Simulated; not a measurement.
# CuBr2HgF2, r2SCAN +U: a self-consistent calculation at fixed positions

Program: an electronic-structure code (development build), plane waves with its own PAW datasets. The cell is a stack of two films. It was generated, and needn't be a real material.

## Input

Lengths are in Å, energies in eV and positions fractional. Keys for the starting density, mixing and convergence are left out.

```yaml
crystal:
  lattice:
    - [4.929784, 0.111938, 0.141962]
    - [-0.756508, 3.40462, 0.056363]
    - [0.230322, 0.187681, 8.064799]
  atoms:
    - { symbol: Cu, position: [0.199644, 0.893069, 0.258796] }
    - { symbol: Br, position: [0.973738, 0.239249, 0.126882] }
    - { symbol: Br, position: [0.43571, 0.48587, 0.377591] }
    - { symbol: Hg, position: [0.30016, 0.97018, 0.882952] }
    - { symbol: F, position: [0.68258, 0.599355, 0.669571] }
    - { symbol: F, position: [0.177082, 0.561613, 0.710723] }
kpoints:
  mp_grid: { grid: [4, 5, 3], shift: [0.5, 0.5, 0.0] }
magnetization:
  spin_polarized: true
scf:
  occupations: { method: gaussian, width: 0.1112 }
hamiltonian:
  pseudopotentials: { kind: paw }
  xc: r2scan
  hubbard:
    projectors: all-electron-ortho-atomic
    sites: [{ species: Cu, l: d, u_eff: 4.02 }]
basis:
  ecutwfc: 500
```

## Result

- Free energy: -27659.9631 eV per cell, -4609.9938 eV per atom (its zero depends on the PAW datasets)
- Energy extrapolated to zero smearing: -27659.9600 eV per cell
- Valence electrons: 67
- k-points at the start of the run: 30
- Spin: collinear
- Total spin moment of the cell: about 1.0 μB

Electrons near each atom are the smooth valence density's integral over a sphere (radii in Å: Cu 1.40, Br 1.40, Hg 1.40, F 0.96). The spheres may overlap, only waves up to 11 Å⁻¹ are summed, and the values aren't ionic charges. The spin moments are the program's own, from other spheres that don't overlap.

| Atom | Electrons | Spin moment, μB |
|---|---|---|
| Cu 1 | 18.94 | 0.21 |
| Br 2 | 6.31 | 0.06 |
| Br 3 | 6.13 | 0.21 |
| Hg 4 | 18.36 | 0.00 |
| F 5 | 6.50 | 0.37 |
| F 6 | 6.63 | 0.02 |

Eigenvalues of the Hubbard occupation matrices (spin up; spin down):

- Cu 1 3d: 0.97 0.99 0.99 0.99 1.00; 0.81 0.98 0.99 0.99 1.00

Long-wave Fourier components of the smooth valence density, as its integral over the cell times exp(-iG·r), in electrons:

| h k l | d, Å | Re | Im |
|---|---|---|---|
| 0 0 1 | 8.049 | 7.44 | -1.74 |
| 1 0 0 | 4.829 | 0.77 | -32.4 |
| 1 0 1 | 4.266 | -3.31 | -17.8 |
| 1 0 -1 | 4.026 | 8.63 | -1.61 |
| 0 0 2 | 4.024 | -23.3 | 8.41 |
| 0 1 0 | 3.418 | 12.1 | 13.9 |
| 0 1 1 | 3.198 | 15.1 | -12.9 |
| 1 0 2 | 3.196 | 11.6 | 5.69 |
| 0 1 -1 | 3.097 | 14.0 | 7.47 |
| 1 -1 0 | 3.091 | -8.03 | -20.1 |
| 1 0 -2 | 2.997 | -22.6 | 22.1 |
| 1 -1 1 | 2.887 | -12.2 | -5.83 |
| 1 -1 -1 | 2.884 | -2.25 | -5.09 |
| 0 0 3 | 2.683 | 4.05 | 15.6 |

This state isn't known to be the ground state.
